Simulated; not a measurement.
# K2RuO2Cl4, r2SCAN: a self-consistent calculation at fixed positions

Program: an electronic-structure code (development build), plane waves with its own PAW datasets. The cell is a known structure type with other elements put in, at an estimated volume. It was generated, and needn't be a real material.

## Input

Lengths are in Å, energies in eV and positions fractional. Keys for the starting density, mixing and convergence are left out.

```yaml
crystal:
  lattice:
    - [-3.479832, 3.479832, 4.356386]
    - [3.479832, -3.479832, 4.356386]
    - [3.479832, 3.479832, -4.356386]
  atoms:
    - { symbol: K, position: [0.75, 0.25, 0.5] }
    - { symbol: K, position: [0.25, 0.75, 0.5] }
    - { symbol: Ru, position: [0.0, 0.0, 0.0] }
    - { symbol: O, position: [0.1999, 0.1999, 0.0] }
    - { symbol: O, position: [0.8001, 0.8001, 0.0] }
    - { symbol: Cl, position: [0.2406, 0.2406, 0.4812] }
    - { symbol: Cl, position: [0.2406, 0.7594, 0.0] }
    - { symbol: Cl, position: [0.7594, 0.7594, 0.5188] }
    - { symbol: Cl, position: [0.7594, 0.2406, 0.0] }
kpoints:
  mp_grid: { grid: [4, 4, 4], shift: [0.0, 0.0, 0.0] }
magnetization:
  spin_polarized: false
scf:
  occupations: { method: fermi_dirac }
  lower_state_search: "off"
hamiltonian:
  pseudopotentials: { kind: paw }
  xc: r2scan
basis:
  ecutwfc: 500
```

## Result

- Free energy: -14454.3229 eV per cell, -1606.0359 eV per atom (its zero depends on the PAW datasets)
- Energy extrapolated to zero smearing: -14454.3223 eV per cell
- Valence electrons: 74
- k-points at the start of the run: 13
- Spin: not polarised

Electrons near each atom are the smooth valence density's integral over a sphere (radii in Å: K 1.40, Ru 1.40, O 0.95, Cl 1.28). The spheres may overlap, only waves up to 11 Å⁻¹ are summed, and the values aren't ionic charges.

| Atom | Electrons |
|---|---|
| K 1 | 7.80 |
| K 2 | 7.80 |
| Ru 3 | 16.18 |
| O 4 | 5.60 |
| O 5 | 5.60 |
| Cl 6 | 6.26 |
| Cl 7 | 6.26 |
| Cl 8 | 6.26 |
| Cl 9 | 6.26 |

Long-wave Fourier components of the smooth valence density, as the integral over the cell of the density times exp(-iG·r), in electrons:

| h k l | d, Å | Re | Im |
|---|---|---|---|
| 1 0 -1 | 5.438 | 17.9 | 0.00 |
| 0 1 0 | 5.438 | 17.9 | 0.00 |
| 0 1 -1 | 5.438 | 17.9 | 0.00 |
| 1 0 0 | 5.438 | 17.9 | 0.00 |
| 1 -1 0 | 4.921 | 9.76 | 0.00 |
| 0 0 1 | 4.921 | 9.76 | 0.00 |
| 1 1 -1 | 4.356 | 11.0 | 0.00 |
| 1 -1 -1 | 3.480 | 14.6 | 0.00 |
| 1 -1 1 | 3.480 | 14.6 | 0.00 |
| 1 1 -2 | 3.262 | 13.4 | 0.00 |
| 2 0 -1 | 3.262 | 13.4 | 0.00 |
| 0 2 -1 | 3.262 | 13.4 | 0.00 |
| 1 1 0 | 3.262 | 13.4 | 0.00 |
| 2 -1 0 | 2.931 | 11.0 | 0.00 |

This state isn't known to be the ground state.
